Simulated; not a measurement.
# ZnF7Pd2, r2SCAN50: a self-consistent calculation at fixed positions

Program: an electronic-structure code (development build), plane waves with its own PAW datasets. The system is an isolated atom, molecule or cluster in a periodic box.

## Input

Lengths are in Å, energies in eV and positions fractional. Keys for the starting density, mixing and convergence are left out.

```yaml
crystal:
  lattice:
    - [11.498387, 0.0, 0.0]
    - [0.0, 12.60217, 0.0]
    - [0.0, 0.0, 14.951643]
  atoms:
    - { symbol: Zn, position: [0.610015069, 0.392181861, 0.6497508] }
    - { symbol: F, position: [0.497396068, 0.450043533, 0.543089859] }
    - { symbol: Pd, position: [0.500519425, 0.450668741, 0.415725788] }
    - { symbol: F, position: [0.385175308, 0.346198176, 0.401551013] }
    - { symbol: F, position: [0.620568696, 0.354431051, 0.405443908] }
    - { symbol: F, position: [0.617524397, 0.556949214, 0.428347175] }
    - { symbol: F, position: [0.379431304, 0.555590317, 0.424648814] }
    - { symbol: F, position: [0.505594832, 0.466516754, 0.291797246] }
    - { symbol: F, position: [0.587570309, 0.54730178, 0.699629004] }
    - { symbol: Pd, position: [0.459426462, 0.653801824, 0.708202754] }
kpoints:
  mp_grid: { grid: [1, 1, 1], shift: [0, 0, 0] }
magnetization:
  spin_polarized: false
scf:
  occupations: { method: fermi_dirac }
hamiltonian:
  pseudopotentials: { kind: paw }
  xc: r2scan50
basis:
  ecutwfc: 500
```

## Result

- Free energy: -22936.8478 eV per cell, -2293.6848 eV per atom (its zero depends on the PAW datasets)
- Valence electrons: 97
- k-points at the start of the run: 1
- Spin: not polarised

Electrons near each atom are the smooth valence density's integral over a sphere (radii in Å: Zn 1.40, F 0.96, Pd 1.40). The spheres may overlap, only waves up to 11 Å⁻¹ are summed, and the values aren't ionic charges.

| Atom | Electrons |
|---|---|
| Zn 1 | 10.43 |
| F 2 | 6.76 |
| Pd 3 | 18.29 |
| F 4 | 6.75 |
| F 5 | 6.77 |
| F 6 | 6.75 |
| F 7 | 6.73 |
| F 8 | 6.72 |
| F 9 | 6.74 |
| Pd 10 | 16.84 |

Long-wave Fourier components of the smooth valence density, as its integral over the cell times exp(-iG·r), in electrons:

| h k l | d, Å | Re | Im |
|---|---|---|---|
| 0 0 1 | 14.952 | -61.5 | 3.66 |
| 0 1 0 | 12.602 | -76.9 | -6.12 |
| 1 0 0 | 11.498 | -82.9 | 6.61 |
| 0 1 1 | 9.636 | 32.6 | 12.8 |
| 0 1 -1 | 9.636 | 67.9 | 10.3 |
| 1 0 1 | 9.115 | 46.8 | -8.20 |
| 1 0 -1 | 9.115 | 56.4 | -0.21 |
| 1 1 0 | 8.494 | 72.5 | -3.18 |
| 1 -1 0 | 8.494 | 59.7 | -10.4 |
| 0 0 2 | 7.476 | -1.61 | 16.0 |
| 1 1 1 | 7.386 | -24.1 | -1.21 |
| 1 1 -1 | 7.386 | -67.1 | -9.99 |
| 1 -1 1 | 7.386 | -51.2 | 6.63 |
| 1 -1 -1 | 7.386 | -28.1 | 19.6 |

This state isn't known to be the ground state.
